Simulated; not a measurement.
# Fe2Cl2O2, a composed functional: a self-consistent calculation at fixed positions

Program: an electronic-structure code (development build), plane waves with its own PAW datasets. The cell matches entry 2106381 of the Crystallography Open Database, at 1.006 times its volume per atom.

## Input

Lengths are in Å, energies in eV and positions fractional. Keys for the starting density, mixing and convergence are left out.

```yaml
crystal:
  lattice:
    - [3.78690427, 0.0, 0.0]
    - [0.0, 7.9314606, 0.0]
    - [0.0, 0.0, 3.30803119]
  atoms:
    - { symbol: Fe, position: [0.25, 0.11568, 0.75], spin: 4.0 }
    - { symbol: Fe, position: [0.75, 0.88432, 0.25], spin: -4.0 }
    - { symbol: Cl, position: [0.25, 0.33003, 0.25] }
    - { symbol: Cl, position: [0.75, 0.66997, 0.75] }
    - { symbol: O, position: [0.25, 0.95168, 0.25] }
    - { symbol: O, position: [0.75, 0.04832, 0.75] }
kpoints:
  mp_grid: { grid: [5, 3, 5], shift: [0, 0, 0] }
magnetization:
  spin_polarized: true
scf:
  occupations: { method: fermi_dirac }
hamiltonian:
  pseudopotentials: { kind: paw }
  xc:
    exchange: pbe
    correlation: pbe
    exx: [{ coeff: 0.205, omega: 0.867 }, { coeff: 0.13 }]
basis:
  ecutwfc: 420
```

## Result

- Free energy: -12256.2374 eV per cell, -2042.7062 eV per atom (its zero depends on the PAW datasets)
- Energy extrapolated to zero smearing: -12256.2374 eV per cell
- Valence electrons: 58
- k-points at the start of the run: 18
- Spin: collinear
- Total spin moment of the cell: about 0.0 μB

Electrons near each atom are the smooth valence density's integral over a sphere (radii in Å: Fe 1.40, Cl 1.28, O 0.95). The spheres may overlap, only waves up to 11 Å⁻¹ are summed, and the values aren't ionic charges. The spin moments are the program's own, from other spheres that don't overlap.

| Atom | Electrons | Spin moment, μB |
|---|---|---|
| Fe 1 | 15.55 | 3.90 |
| Fe 2 | 15.55 | -3.90 |
| Cl 3 | 6.26 | 0.19 |
| Cl 4 | 6.26 | -0.19 |
| O 5 | 5.76 | -0.02 |
| O 6 | 5.76 | 0.02 |

Long-wave Fourier components of the smooth valence density, as its integral over the cell times exp(-iG·r), in electrons:

| h k l | d, Å | Re | Im |
|---|---|---|---|
| 0 1 0 | 7.931 | 27.2 | 0.00 |
| 0 2 0 | 3.966 | 6.26 | 0.00 |
| 1 1 0 | 3.417 | -20.1 | 0.00 |
| 1 -1 0 | 3.417 | 20.1 | 0.00 |
| 0 1 1 | 3.053 | 11.3 | 0.00 |
| 0 1 -1 | 3.053 | -11.3 | 0.00 |
| 1 2 0 | 2.739 | -11.2 | 0.00 |
| 1 -2 0 | 2.739 | 11.2 | 0.00 |
| 0 3 0 | 2.644 | -1.09 | 0.00 |
| 0 2 1 | 2.540 | 29.0 | 0.00 |
| 0 2 -1 | 2.540 | -29.0 | 0.00 |
| 1 0 1 | 2.491 | 6.97 | 0.00 |
| 1 0 -1 | 2.491 | -6.97 | 0.00 |
| 1 1 1 | 2.377 | 9.38 | 0.00 |

This state isn't known to be the ground state.
